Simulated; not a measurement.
# Cu6P3Li3, r2SCAN: a self-consistent calculation at fixed positions

Program: an electronic-structure code (development build), plane waves with its own PAW datasets. The system is an isolated atom, molecule or cluster in a periodic box.

## Input

Lengths are in Å, energies in eV and positions fractional. Keys for the starting density, mixing and convergence are left out.

```yaml
crystal:
  lattice:
    - [13.74563, 0.0, 0.0]
    - [0.0, 14.46451, 0.0]
    - [0.0, 0.0, 13.45822]
  atoms:
    - { symbol: Cu, position: [0.500882073, 0.548924555, 0.496797906] }
    - { symbol: P, position: [0.519420546, 0.404386128, 0.436603194] }
    - { symbol: P, position: [0.397820411, 0.574835845, 0.624873904] }
    - { symbol: P, position: [0.588450521, 0.669305487, 0.437701972] }
    - { symbol: Cu, position: [0.302164336, 0.453486243, 0.691382739] }
    - { symbol: Cu, position: [0.633570731, 0.387593051, 0.308617261] }
    - { symbol: Cu, position: [0.371152167, 0.712853098, 0.689429662] }
    - { symbol: Cu, position: [0.697835664, 0.654633316, 0.321568342] }
    - { symbol: Li, position: [0.475935807, 0.40682909, 0.61884694] }
    - { symbol: Li, position: [0.349577658, 0.450712384, 0.500551733] }
    - { symbol: Cu, position: [0.429935876, 0.287146902, 0.489480839] }
    - { symbol: Li, position: [0.543793209, 0.676772845, 0.623054432] }
kpoints:
  mp_grid: { grid: [1, 1, 1], shift: [0.0, 0.0, 0.0] }
magnetization:
  spin_polarized: false
scf:
  occupations: { method: fermi_dirac }
  lower_state_search: "off"
hamiltonian:
  pseudopotentials: { kind: paw }
  xc: r2scan
basis:
  ecutwfc: 500
```

## Result

- Free energy: -42668.0051 eV per cell, -3555.6671 eV per atom (its zero depends on the PAW datasets)
- Energy extrapolated to zero smearing: -42667.8663 eV per cell
- Valence electrons: 138
- k-points at the start of the run: 1
- Spin: not polarised

Electrons near each atom are the smooth valence density's integral over a sphere (radii in Å: Cu 1.40, P 1.39, Li 1.40). The spheres may overlap, only waves up to 11 Å⁻¹ are summed, and the values aren't ionic charges.

| Atom | Electrons |
|---|---|
| Cu 1 | 18.80 |
| P 2 | 4.52 |
| P 3 | 4.58 |
| P 4 | 4.37 |
| Cu 5 | 18.16 |
| Cu 6 | 18.06 |
| Cu 7 | 18.25 |
| Cu 8 | 18.20 |
| Li 9 | 2.68 |
| Li 10 | 2.71 |
| Cu 11 | 18.29 |
| Li 12 | 2.60 |

Long-wave Fourier components of the smooth valence density, as its integral over the cell times exp(-iG·r), in electrons:

| h k l | d, Å | Re | Im |
|---|---|---|---|
| 0 1 0 | 14.464 | -86.4 | 7.46 |
| 1 0 0 | 13.746 | -93.2 | -9.24 |
| 0 0 1 | 13.458 | -85.4 | 2.37 |
| 1 1 0 | 9.964 | 49.7 | 4.39 |
| 1 -1 0 | 9.964 | 64.3 | 4.15 |
| 0 1 1 | 9.853 | 41.5 | 2.17 |
| 0 1 -1 | 9.853 | 65.0 | 2.91 |
| 1 0 1 | 9.616 | 124 | 5.63 |
| 1 0 -1 | 9.616 | 5.55 | 9.30 |
| 1 1 1 | 8.008 | -54.3 | 3.06 |
| 1 1 -1 | 8.008 | -7.00 | -19.7 |
| 1 -1 1 | 8.008 | -104 | -13.0 |
| 1 -1 -1 | 8.008 | 3.87 | 17.4 |
| 0 2 0 | 7.232 | -2.64 | -0.84 |

This state isn't known to be the ground state.
